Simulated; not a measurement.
# Au2Sr2Sb2, r2SCAN with spin-orbit coupling: a self-consistent calculation at fixed positions

Program: an electronic-structure code (development build), plane waves with its own PAW datasets. The cell matches entry 1510286 of the Crystallography Open Database, at 1.025 times its volume per atom.

## Input

Lengths are in Å, energies in eV and positions fractional. Keys for the starting density, mixing and convergence are left out.

```yaml
crystal:
  lattice:
    - [2.354968, 4.078924, 0.0]
    - [-2.354968, 4.078924, 0.0]
    - [0.0, 0.0, 8.766611]
  atoms:
    - { symbol: Au, position: [0.0, 0.0, 0.0] }
    - { symbol: Au, position: [0.0, 0.0, 0.5] }
    - { symbol: Sr, position: [0.3333, 0.3334, 0.25] }
    - { symbol: Sr, position: [0.6666, 0.6667, 0.75] }
    - { symbol: Sb, position: [0.3333, 0.3334, 0.75] }
    - { symbol: Sb, position: [0.6666, 0.6667, 0.25] }
kpoints:
  mp_grid: { grid: [5, 5, 2], shift: [0.0, 0.0, 0.5] }
magnetization:
  noncollinear: true
  spin_orbit: true
scf:
  occupations: { method: gaussian, width: 0.0301 }
hamiltonian:
  pseudopotentials: { kind: paw_fr }
  xc: r2scan
basis:
  ecutwfc: 500
```

## Result

- Free energy: -46353.3383 eV per cell, -7725.5564 eV per atom (its zero depends on the PAW datasets)
- Energy extrapolated to zero smearing: -46353.3383 eV per cell
- Valence electrons: 88
- k-points at the start of the run: 9
- Spin: spinor wavefunctions, with every site's spin moment under 0.01 μB

Electrons near each atom are the smooth valence density's integral over a sphere (radii in Å: Au 1.40, Sr 1.40, Sb 1.40). The spheres may overlap, only waves up to 11 Å⁻¹ are summed, and the values aren't ionic charges.

| Atom | Electrons |
|---|---|
| Au 1 | 17.68 |
| Au 2 | 17.68 |
| Sr 3 | 8.31 |
| Sr 4 | 8.31 |
| Sb 5 | 13.28 |
| Sb 6 | 13.28 |

Long-wave Fourier components of the smooth valence density, as its integral over the cell times exp(-iG·r), in electrons:

| h k l | d, Å | Re | Im |
|---|---|---|---|
| 0 0 2 | 4.383 | -6.18 | 0.00 |
| 0 1 0 | 4.079 | 11.9 | 0.01 |
| 1 0 0 | 4.079 | 11.9 | -0.01 |
| 1 1 0 | 4.079 | 11.9 | 0.00 |
| 0 1 1 | 3.698 | 8.10 | 0.00 |
| 0 1 -1 | 3.698 | -8.10 | 0.00 |
| 1 0 1 | 3.698 | 8.10 | 0.00 |
| 1 0 -1 | 3.698 | -8.10 | 0.00 |
| 1 1 1 | 3.698 | -8.10 | 0.00 |
| 1 1 -1 | 3.698 | 8.10 | 0.00 |
| 0 1 2 | 2.986 | 36.8 | 0.00 |
| 0 1 -2 | 2.986 | 36.8 | 0.00 |
| 1 0 2 | 2.986 | 36.8 | 0.00 |
| 1 0 -2 | 2.986 | 36.8 | 0.00 |

This state isn't known to be the ground state.
